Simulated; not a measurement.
# O8P2Cl2Tl4, a composed functional: a self-consistent calculation at fixed positions

Program: an electronic-structure code (development build), plane waves with its own PAW datasets. The cell is a known structure type with other elements put in, at an estimated volume. It was generated, and needn't be a real material.

## Input

Lengths are in Å, energies in eV and positions fractional. Keys for the starting density, mixing and convergence are left out.

```yaml
crystal:
  lattice:
    - [-13.755623, 0.0, 0.0]
    - [0.0, 0.0, 4.822607]
    - [0.0, 4.412075, 2.411304]
  atoms:
    - { symbol: O, position: [0.838, 0.296, 0.6] }
    - { symbol: O, position: [0.162, 0.896, 0.4] }
    - { symbol: O, position: [0.662, 0.296, 0.6] }
    - { symbol: O, position: [0.338, 0.896, 0.4] }
    - { symbol: O, position: [0.75, 0.945, 0.074] }
    - { symbol: O, position: [0.25, 0.019, 0.926] }
    - { symbol: P, position: [0.75, 0.043, 0.73] }
    - { symbol: P, position: [0.25, 0.773, 0.27] }
    - { symbol: Cl, position: [0.0, 0.5, 0.0] }
    - { symbol: Cl, position: [0.5, 0.5, 0.0] }
    - { symbol: O, position: [0.75, 0.767, 0.652] }
    - { symbol: O, position: [0.25, 0.419, 0.348] }
    - { symbol: Tl, position: [0.8864, 0.8089, 0.3822] }
    - { symbol: Tl, position: [0.1136, 0.1911, 0.6178] }
    - { symbol: Tl, position: [0.6136, 0.8089, 0.3822] }
    - { symbol: Tl, position: [0.3864, 0.1911, 0.6178] }
kpoints:
  mp_grid: { grid: [2, 4, 4], shift: [0.5, 0.0, 0.5] }
magnetization:
  spin_polarized: false
scf:
  occupations: { method: fermi_dirac }
  lower_state_search: "off"
hamiltonian:
  pseudopotentials: { kind: paw }
  xc: { exchange: rpbe, correlation: pbe }
basis:
  ecutwfc: 420
```

## Result

- Free energy: -54072.2416 eV per cell, -3379.5151 eV per atom (its zero depends on the PAW datasets)
- Energy extrapolated to zero smearing: -54072.1236 eV per cell
- Valence electrons: 124
- k-points at the start of the run: 6
- Spin: not polarised

Electrons near each atom are the smooth valence density's integral over a sphere (radii in Å: O 0.95, P 1.39, Cl 1.28, Tl 1.40). The spheres may overlap, only waves up to 11 Å⁻¹ are summed, and the values aren't ionic charges.

| Atom | Electrons |
|---|---|
| O 1 | 5.77 |
| O 2 | 5.77 |
| O 3 | 5.77 |
| O 4 | 5.77 |
| O 5 | 5.84 |
| O 6 | 5.84 |
| P 7 | 8.82 |
| P 8 | 8.82 |
| Cl 9 | 6.08 |
| Cl 10 | 6.08 |
| O 11 | 5.86 |
| O 12 | 5.86 |
| Tl 13 | 11.15 |
| Tl 14 | 11.15 |
| Tl 15 | 11.15 |
| Tl 16 | 11.15 |

Long-wave Fourier components of the smooth valence density, as its integral over the cell times exp(-iG·r), in electrons:

| h k l | d, Å | Re | Im |
|---|---|---|---|
| 2 0 0 | 6.878 | -22.2 | 0.00 |
| 0 0 1 | 4.412 | -31.8 | 0.00 |
| 0 1 0 | 4.232 | 17.6 | 1.84 |
| 0 1 1 | 4.232 | 17.6 | 1.84 |
| 1 0 1 | 4.201 | -3.58 | 0.00 |
| 1 0 -1 | 4.201 | 3.58 | 0.00 |
| 1 1 0 | 4.045 | -14.4 | -2.73 |
| 1 -1 0 | 4.045 | 14.4 | -2.73 |
| 1 1 1 | 4.045 | 14.4 | 2.73 |
| 1 -1 -1 | 4.045 | -14.4 | 2.73 |
| 2 0 1 | 3.714 | 10.0 | 0.00 |
| 2 0 -1 | 3.714 | 10.0 | 0.00 |
| 2 1 0 | 3.604 | -17.3 | -3.52 |
| 2 1 1 | 3.604 | -17.3 | -3.52 |

This state isn't known to be the ground state.
